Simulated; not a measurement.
# C2O2N4H8, PBE: a self-consistent calculation at fixed positions

Program: an electronic-structure code (development build), plane waves with its own PAW datasets. The cell matches entry 1008775 of the Crystallography Open Database, at 0.982 times its volume per atom.

## Input

Lengths are in Å, energies in eV and positions fractional. Keys for the starting density, mixing and convergence are left out.

```yaml
crystal:
  lattice:
    - [5.542093, 0.0, 0.0]
    - [0.0, 5.542093, 0.0]
    - [0.0, 0.0, 4.663468]
  atoms:
    - { symbol: C, position: [0.0, 0.5, 0.329] }
    - { symbol: C, position: [0.5, 0.0, 0.671] }
    - { symbol: O, position: [0.0, 0.5, 0.597] }
    - { symbol: O, position: [0.5, 0.0, 0.403] }
    - { symbol: "N", position: [0.1455, 0.6455, 0.1791] }
    - { symbol: "N", position: [0.6455, 0.8545, 0.8209] }
    - { symbol: "N", position: [0.8545, 0.3545, 0.1791] }
    - { symbol: "N", position: [0.3545, 0.1455, 0.8209] }
    - { symbol: H, position: [0.2561, 0.7561, 0.2855] }
    - { symbol: H, position: [0.7561, 0.7439, 0.7145] }
    - { symbol: H, position: [0.7439, 0.2439, 0.2855] }
    - { symbol: H, position: [0.2439, 0.2561, 0.7145] }
    - { symbol: H, position: [0.1429, 0.6429, 0.963] }
    - { symbol: H, position: [0.6429, 0.8571, 0.037] }
    - { symbol: H, position: [0.8571, 0.3571, 0.963] }
    - { symbol: H, position: [0.3571, 0.1429, 0.037] }
kpoints:
  mp_grid: { grid: [3, 3, 4], shift: [0.5, 0.5, 0.0] }
magnetization:
  spin_polarized: false
scf:
  occupations: { method: fermi_dirac, width: 0.1117 }
  lower_state_search: "off"
hamiltonian:
  pseudopotentials: { kind: paw }
  xc: pbe
basis:
  ecutwfc: 420
```

## Result

- Free energy: -3303.0779 eV per cell, -206.4424 eV per atom (its zero depends on the PAW datasets)
- Energy extrapolated to zero smearing: -3303.0779 eV per cell
- Valence electrons: 48
- k-points at the start of the run: 9
- Spin: not polarised

Electrons near each atom are the smooth valence density's integral over a sphere (radii in Å: C 1.06, O 0.95, N 1.02, H 0.66). The spheres may overlap, only waves up to 11 Å⁻¹ are summed, and the values aren't ionic charges.

| Atom | Electrons |
|---|---|
| C 1 | 5.69 |
| C 2 | 5.69 |
| O 3 | 6.00 |
| O 4 | 6.00 |
| N 5 | 5.68 |
| N 6 | 5.68 |
| N 7 | 5.68 |
| N 8 | 5.68 |
| H 9 | 0.98 |
| H 10 | 0.98 |
| H 11 | 0.98 |
| H 12 | 0.98 |
| H 13 | 0.96 |
| H 14 | 0.96 |
| H 15 | 0.96 |
| H 16 | 0.96 |

Long-wave Fourier components of the smooth valence density, as its integral over the cell times exp(-iG·r), in electrons:

| h k l | d, Å | Re | Im |
|---|---|---|---|
| 0 0 1 | 4.663 | -1.90 | 0.00 |
| 1 1 0 | 3.919 | -22.4 | 0.00 |
| 1 -1 0 | 3.919 | -22.4 | 0.00 |
| 0 1 1 | 3.568 | 0.00 | 6.77 |
| 0 1 -1 | 3.568 | 0.00 | -6.77 |
| 1 0 1 | 3.568 | 0.00 | -6.77 |
| 1 0 -1 | 3.568 | 0.00 | 6.77 |
| 1 1 1 | 3.000 | 6.36 | -9.72 |
| 1 1 -1 | 3.000 | 6.36 | 9.72 |
| 1 -1 1 | 3.000 | 6.36 | 9.72 |
| 1 -1 -1 | 3.000 | 6.36 | -9.72 |
| 0 2 0 | 2.771 | 6.55 | 0.00 |
| 2 0 0 | 2.771 | 6.55 | 0.00 |
| 1 2 0 | 2.478 | -10.3 | 0.00 |

This state isn't known to be the ground state.
